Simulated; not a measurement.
# Pb2Eu2V2O8, a composed functional: a self-consistent calculation at fixed positions

Program: an electronic-structure code (development build), plane waves with its own PAW datasets. The cell is a known structure type with other elements put in, then strained and with its atoms displaced. It was generated, and needn't be a real material.

## Input

Lengths are in Å, energies in eV and positions fractional. Keys for the starting density, mixing and convergence are left out.

```yaml
crystal:
  lattice:
    - [0.018691, 5.901516, 0.075225]
    - [5.46249, -2.934088, 0.124511]
    - [0.391855, -0.093916, -7.501861]
  atoms:
    - { symbol: Pb, position: [0.998335, 0.006087, 0.502602] }
    - { symbol: Pb, position: [0.999035, 0.99743, 0.002234] }
    - { symbol: Eu, position: [0.63874, 0.27872, 0.248922] }
    - { symbol: Eu, position: [0.360814, 0.720201, 0.755073] }
    - { symbol: V, position: [0.676364, 0.364253, 0.754494] }
    - { symbol: V, position: [0.305899, 0.629809, 0.253022] }
    - { symbol: O, position: [0.341706, 0.274989, 0.772161] }
    - { symbol: O, position: [0.054972, 0.714526, 0.226212] }
    - { symbol: O, position: [0.926077, 0.738506, 0.739336] }
    - { symbol: O, position: [0.191216, 0.271441, 0.262865] }
    - { symbol: O, position: [0.496887, 0.748347, 0.443178] }
    - { symbol: O, position: [0.7499, 0.253344, 0.556428] }
    - { symbol: O, position: [0.768566, 0.23102, 0.955901] }
    - { symbol: O, position: [0.53782, 0.752073, 0.052003] }
kpoints:
  mp_grid: { grid: [4, 4, 3], shift: [0.0, 0.0, 0.5] }
magnetization:
  spin_polarized: false
scf:
  occupations: { method: fermi_dirac, width: 0.143 }
hamiltonian:
  pseudopotentials: { kind: paw }
  xc: { exchange: r2scan, correlation: pbe }
basis:
  ecutwfc: 500
```

## Result

- Free energy: -51772.6807 eV per cell, -3698.0486 eV per atom (its zero depends on the PAW datasets)
- Energy extrapolated to zero smearing: -51772.1989 eV per cell
- Valence electrons: 136
- k-points at the start of the run: 26
- Spin: not polarised

Electrons near each atom are the smooth valence density's integral over a sphere (radii in Å: Pb 1.40, Eu 1.40, V 1.40, O 0.95). The spheres may overlap, only waves up to 11 Å⁻¹ are summed, and the values aren't ionic charges.

| Atom | Electrons |
|---|---|
| Pb 1 | 11.86 |
| Pb 2 | 11.85 |
| Eu 3 | 14.65 |
| Eu 4 | 14.64 |
| V 5 | 13.18 |
| V 6 | 13.32 |
| O 7 | 5.68 |
| O 8 | 5.68 |
| O 9 | 5.65 |
| O 10 | 5.67 |
| O 11 | 5.72 |
| O 12 | 5.69 |
| O 13 | 5.67 |
| O 14 | 5.65 |

Long-wave Fourier components of the smooth valence density, as its integral over the cell times exp(-iG·r), in electrons:

| h k l | d, Å | Re | Im |
|---|---|---|---|
| 0 0 1 | 7.508 | 1.76 | -0.26 |
| 0 1 0 | 5.473 | -0.16 | -0.53 |
| 1 0 0 | 5.209 | -5.09 | 2.73 |
| 1 -1 0 | 5.178 | -4.88 | 2.85 |
| 0 1 1 | 4.471 | -2.44 | 1.63 |
| 0 1 -1 | 4.376 | 3.33 | -0.45 |
| 1 -1 -1 | 4.330 | -7.05 | -2.52 |
| 1 0 -1 | 4.303 | 7.32 | 3.20 |
| 1 0 1 | 4.257 | -6.97 | -1.40 |
| 1 -1 1 | 4.199 | 8.28 | 1.80 |
| 0 0 2 | 3.754 | -27.0 | 0.55 |
| 0 1 2 | 3.129 | 36.2 | -0.91 |
| 1 1 0 | 3.113 | 47.3 | 2.57 |
| 1 -2 0 | 3.093 | 47.3 | 0.69 |

This state isn't known to be the ground state.
